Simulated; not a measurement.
# NbRu3, PBE: a self-consistent calculation at fixed positions

Program: an electronic-structure code (development build), plane waves with its own PAW datasets. The cell matches entry 2310239 of the Crystallography Open Database, at 0.980 times its volume per atom.

## Input

Lengths are in Å, energies in eV and positions fractional. Keys for the starting density, mixing and convergence are left out.

```yaml
crystal:
  lattice:
    - [3.853429, 0.0, 0.0]
    - [0.0, 3.853429, 0.0]
    - [0.0, 0.0, 3.853429]
  atoms:
    - { symbol: Nb, position: [0.0, 0.0, 0.0] }
    - { symbol: Ru, position: [0.0, 0.5, 0.5] }
    - { symbol: Ru, position: [0.5, 0.0, 0.5] }
    - { symbol: Ru, position: [0.5, 0.5, 0.0] }
kpoints:
  mp_grid: { grid: [5, 5, 5], shift: [0.0, 0.0, 0.0] }
magnetization:
  spin_polarized: false
scf:
  occupations: { method: fermi_dirac }
  lower_state_search: "off"
hamiltonian:
  pseudopotentials: { kind: paw }
  xc: pbe
basis:
  ecutwfc: 420
```

## Result

- Free energy: -22188.8663 eV per cell, -5547.2166 eV per atom (its zero depends on the PAW datasets)
- Energy extrapolated to zero smearing: -22188.7806 eV per cell
- Valence electrons: 61
- k-points at the start of the run: 10
- Spin: not polarised

Electrons near each atom are the smooth valence density's integral over a sphere (radii in Å: Nb 1.40, Ru 1.40). The spheres may overlap, only waves up to 11 Å⁻¹ are summed, and the values aren't ionic charges.

| Atom | Electrons |
|---|---|
| Nb 1 | 11.65 |
| Ru 2 | 15.43 |
| Ru 3 | 15.43 |
| Ru 4 | 15.43 |

Long-wave Fourier components of the smooth valence density, as its integral over the cell times exp(-iG·r), in electrons:

| h k l | d, Å | Re | Im |
|---|---|---|---|
| 0 0 1 | 3.853 | -3.07 | 0.00 |
| 0 1 0 | 3.853 | -3.07 | 0.00 |
| 1 0 0 | 3.853 | -3.07 | 0.00 |
| 0 1 1 | 2.725 | -2.74 | 0.00 |
| 0 1 -1 | 2.725 | -2.74 | 0.00 |
| 1 0 1 | 2.725 | -2.74 | 0.00 |
| 1 0 -1 | 2.725 | -2.74 | 0.00 |
| 1 1 0 | 2.725 | -2.74 | 0.00 |
| 1 -1 0 | 2.725 | -2.74 | 0.00 |
| 1 1 1 | 2.225 | 24.8 | 0.00 |
| 1 1 -1 | 2.225 | 24.8 | 0.00 |
| 1 -1 1 | 2.225 | 24.8 | 0.00 |
| 1 -1 -1 | 2.225 | 24.8 | 0.00 |
| 0 0 2 | 1.927 | 19.5 | 0.00 |

This state isn't known to be the ground state.
